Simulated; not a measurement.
# O7Be4Te, r2SCAN: a self-consistent calculation at fixed positions

Program: an electronic-structure code (development build), plane waves with its own PAW datasets. The cell matches entry 2106455 of the Crystallography Open Database, at 0.986 times its volume per atom. It carries a charge of -1 e.

## Input

Lengths are in Å, energies in eV and positions fractional. Keys for the starting density, mixing and convergence are left out.

```yaml
crystal:
  lattice:
    - [0.0, 3.770915, 3.770915]
    - [3.770915, 0.0, 3.770915]
    - [3.770915, 3.770915, 0.0]
  atoms:
    - { symbol: O, position: [0.75, 0.75, 0.75] }
    - { symbol: O, position: [0.7468, 0.2532, 0.2532] }
    - { symbol: O, position: [0.7468, 0.2532, 0.7468] }
    - { symbol: O, position: [0.2532, 0.7468, 0.7468] }
    - { symbol: O, position: [0.2532, 0.7468, 0.2532] }
    - { symbol: O, position: [0.7468, 0.7468, 0.2532] }
    - { symbol: O, position: [0.2532, 0.2532, 0.7468] }
    - { symbol: Be, position: [0.627, 0.627, 0.627] }
    - { symbol: Be, position: [0.119, 0.627, 0.627] }
    - { symbol: Be, position: [0.627, 0.627, 0.119] }
    - { symbol: Be, position: [0.627, 0.119, 0.627] }
    - { symbol: Te, position: [0.0, 0.0, 0.0] }
kpoints:
  mp_grid: { grid: [4, 4, 4], shift: [0.0, 0.0, 0.0] }
magnetization:
  spin_polarized: false
scf:
  occupations: { method: fermi_dirac }
  lower_state_search: "off"
hamiltonian:
  pseudopotentials: { kind: paw }
  xc: r2scan
total_charge: -1
basis:
  ecutwfc: 500
```

## Result

- Free energy: -11347.6284 eV per cell, -945.6357 eV per atom (its zero depends on the PAW datasets)
- Energy extrapolated to zero smearing: -11347.6000 eV per cell
- Valence electrons: 67
- k-points at the start of the run: 8
- Spin: not polarised

Electrons near each atom are the smooth valence density's integral over a sphere (radii in Å: O 0.95, Be 1.31, Te 1.40). The spheres may overlap, only waves up to 11 Å⁻¹ are summed, and the values aren't ionic charges.

| Atom | Electrons |
|---|---|
| O 1 | 6.05 |
| O 2 | 5.99 |
| O 3 | 5.99 |
| O 4 | 5.99 |
| O 5 | 5.99 |
| O 6 | 5.99 |
| O 7 | 5.99 |
| Be 8 | 4.76 |
| Be 9 | 4.76 |
| Be 10 | 4.76 |
| Be 11 | 4.76 |
| Te 12 | 15.63 |

Long-wave Fourier components of the smooth valence density, as the integral over the cell of the density times exp(-iG·r), in electrons:

| h k l | d, Å | Re | Im |
|---|---|---|---|
| 0 0 1 | 4.354 | 9.69 | 6.72 |
| 0 1 0 | 4.354 | 9.69 | 6.72 |
| 1 0 0 | 4.354 | 9.69 | 6.72 |
| 1 1 1 | 4.354 | 9.69 | -6.72 |
| 0 1 1 | 3.771 | 15.8 | 0.00 |
| 1 0 1 | 3.771 | 15.8 | 0.00 |
| 1 1 0 | 3.771 | 15.8 | 0.00 |
| 0 1 -1 | 2.666 | 4.07 | 0.00 |
| 1 0 -1 | 2.666 | 4.07 | 0.00 |
| 1 1 2 | 2.666 | 4.07 | 0.00 |
| 1 2 1 | 2.666 | 4.07 | 0.00 |
| 1 -1 0 | 2.666 | 4.07 | 0.00 |
| 2 1 1 | 2.666 | 4.07 | 0.00 |
| 0 1 2 | 2.274 | 7.59 | -3.44 |

This state isn't known to be the ground state.
